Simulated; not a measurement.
# In2FeKF6, a composed functional: a self-consistent calculation at fixed positions

Program: an electronic-structure code (development build), plane waves with its own PAW datasets. The cell is a known structure type with other elements put in, at an estimated volume. It was generated, and needn't be a real material.

## Input

Lengths are in Å, energies in eV and positions fractional. Keys for the starting density, mixing and convergence are left out.

```yaml
crystal:
  lattice:
    - [0.0, 4.21333673, 4.21333673]
    - [4.21333673, 0.0, 4.21333673]
    - [4.21333673, 4.21333673, 0.0]
  atoms:
    - { symbol: In, position: [0.25, 0.25, 0.25] }
    - { symbol: In, position: [0.75, 0.75, 0.75] }
    - { symbol: Fe, position: [0.0, 0.0, 0.0] }
    - { symbol: K, position: [0.5, 0.5, 0.5] }
    - { symbol: F, position: [0.784, 0.216, 0.216] }
    - { symbol: F, position: [0.216, 0.784, 0.216] }
    - { symbol: F, position: [0.216, 0.784, 0.784] }
    - { symbol: F, position: [0.784, 0.216, 0.784] }
    - { symbol: F, position: [0.216, 0.216, 0.784] }
    - { symbol: F, position: [0.784, 0.784, 0.216] }
kpoints:
  mp_grid: { grid: [4, 4, 4], shift: [0.0, 0.0, 0.0] }
magnetization:
  spin_polarized: false
scf:
  occupations: { method: fermi_dirac }
  lower_state_search: "off"
hamiltonian:
  pseudopotentials: { kind: paw }
  xc: { exchange: { rpbe: 0.45, slater: 0.55 }, correlation: pbesol }
basis:
  ecutwfc: 420
```

## Result

- Free energy: -21741.5968 eV per cell, -2174.1597 eV per atom (its zero depends on the PAW datasets)
- Energy extrapolated to zero smearing: -21741.4704 eV per cell
- Valence electrons: 93
- k-points at the start of the run: 8
- Spin: not polarised

Electrons near each atom are the smooth valence density's integral over a sphere (radii in Å: In 1.40, Fe 1.40, K 1.40, F 0.96). The spheres may overlap, only waves up to 11 Å⁻¹ are summed, and the values aren't ionic charges.

| Atom | Electrons |
|---|---|
| In 1 | 11.19 |
| In 2 | 11.19 |
| Fe 3 | 17.76 |
| K 4 | 8.03 |
| F 5 | 6.70 |
| F 6 | 6.70 |
| F 7 | 6.70 |
| F 8 | 6.70 |
| F 9 | 6.70 |
| F 10 | 6.70 |

Long-wave Fourier components of the smooth valence density, as its integral over the cell times exp(-iG·r), in electrons:

| h k l | d, Å | Re | Im |
|---|---|---|---|
| 0 0 1 | 4.865 | 14.9 | 0.00 |
| 0 1 0 | 4.865 | 14.9 | 0.00 |
| 1 0 0 | 4.865 | 14.9 | 0.00 |
| 1 1 1 | 4.865 | 14.9 | 0.00 |
| 0 1 1 | 4.213 | 14.2 | 0.00 |
| 1 0 1 | 4.213 | 14.2 | 0.00 |
| 1 1 0 | 4.213 | 14.2 | 0.00 |
| 0 1 -1 | 2.979 | 22.3 | 0.00 |
| 1 0 -1 | 2.979 | 22.3 | 0.00 |
| 1 1 2 | 2.979 | 22.3 | 0.00 |
| 1 2 1 | 2.979 | 22.3 | 0.00 |
| 1 -1 0 | 2.979 | 22.3 | 0.00 |
| 2 1 1 | 2.979 | 22.3 | 0.00 |
| 0 1 2 | 2.541 | 4.20 | 0.00 |

This state isn't known to be the ground state.
